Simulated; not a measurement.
# TiCs2Cl6, r2SCAN: a self-consistent calculation at fixed positions

Program: an electronic-structure code (development build), plane waves with its own PAW datasets. The cell is a slab in vacuum. It was generated, and needn't be a real material.

## Input

Lengths are in Å, energies in eV and positions fractional. Keys for the starting density, mixing and convergence are left out.

```yaml
crystal:
  lattice:
    - [7.300698, 0.0, 0.0]
    - [3.780521, -6.246854, 0.0]
    - [0.0, 0.0, 20.01387876]
  atoms:
    - { symbol: Ti, position: [0.170508, 0.166633, 0.50360204] }
    - { symbol: Cs, position: [0.480027, 0.538761, 0.57529472] }
    - { symbol: Cs, position: [0.808855, 0.841447, 0.42814245] }
    - { symbol: Cl, position: [0.497154, 0.007436, 0.56971378] }
    - { symbol: Cl, position: [0.007526, 0.476357, 0.56789701] }
    - { symbol: Cl, position: [0.867541, 0.326052, 0.42470528] }
    - { symbol: Cl, position: [0.316269, 0.861621, 0.4283982] }
    - { symbol: Cl, position: [0.333791, 0.315383, 0.42947237] }
    - { symbol: Cl, position: [0.015673, 0.02324, 0.56479963] }
kpoints:
  mp_grid: { grid: [3, 3, 1], shift: [0.5, 0.5, 0.0] }
magnetization:
  spin_polarized: true
scf:
  occupations: { method: cold, width: 0.0591 }
hamiltonian:
  pseudopotentials: { kind: paw }
  xc: r2scan
efield:
  axis: 3
  dipole_correction: true
  amplitude: 0.232
basis:
  ecutwfc: 500
```

## Result

- Free energy: -20396.0171 eV per cell, -2266.2241 eV per atom (its zero depends on the PAW datasets)
- Energy extrapolated to zero smearing: -20396.0171 eV per cell
- Valence electrons: 72
- k-points at the start of the run: 5
- Spin: collinear, with every site's spin moment under 0.01 μB

Electrons near each atom are the smooth valence density's integral over a sphere (radii in Å: Ti 1.40, Cs 1.40, Cl 1.28). The spheres may overlap, only waves up to 11 Å⁻¹ are summed, and the values aren't ionic charges.

| Atom | Electrons |
|---|---|
| Ti 1 | 10.84 |
| Cs 2 | 6.68 |
| Cs 3 | 6.68 |
| Cl 4 | 6.22 |
| Cl 5 | 6.24 |
| Cl 6 | 6.20 |
| Cl 7 | 6.22 |
| Cl 8 | 6.21 |
| Cl 9 | 6.26 |

Long-wave Fourier components of the smooth valence density, as its integral over the cell times exp(-iG·r), in electrons:

| h k l | d, Å | Re | Im |
|---|---|---|---|
| 0 0 1 | 20.014 | -64.9 | -0.28 |
| 0 0 2 | 10.007 | 46.2 | 0.26 |
| 0 0 3 | 6.671 | -22.1 | 0.21 |
| 1 1 0 | 6.360 | -7.74 | -12.4 |
| 0 1 0 | 6.247 | 7.02 | -10.1 |
| 1 0 0 | 6.246 | 5.26 | -10.9 |
| 1 1 1 | 6.062 | 8.20 | 12.9 |
| 1 1 -1 | 6.062 | 6.75 | 10.6 |
| 0 1 1 | 5.963 | -7.04 | 8.67 |
| 0 1 -1 | 5.963 | -6.75 | 11.1 |
| 1 0 1 | 5.962 | -4.34 | 9.65 |
| 1 0 -1 | 5.962 | -6.28 | 11.7 |
| 1 1 2 | 5.368 | -8.00 | -12.0 |
| 1 1 -2 | 5.368 | -5.42 | -8.46 |

This state isn't known to be the ground state.
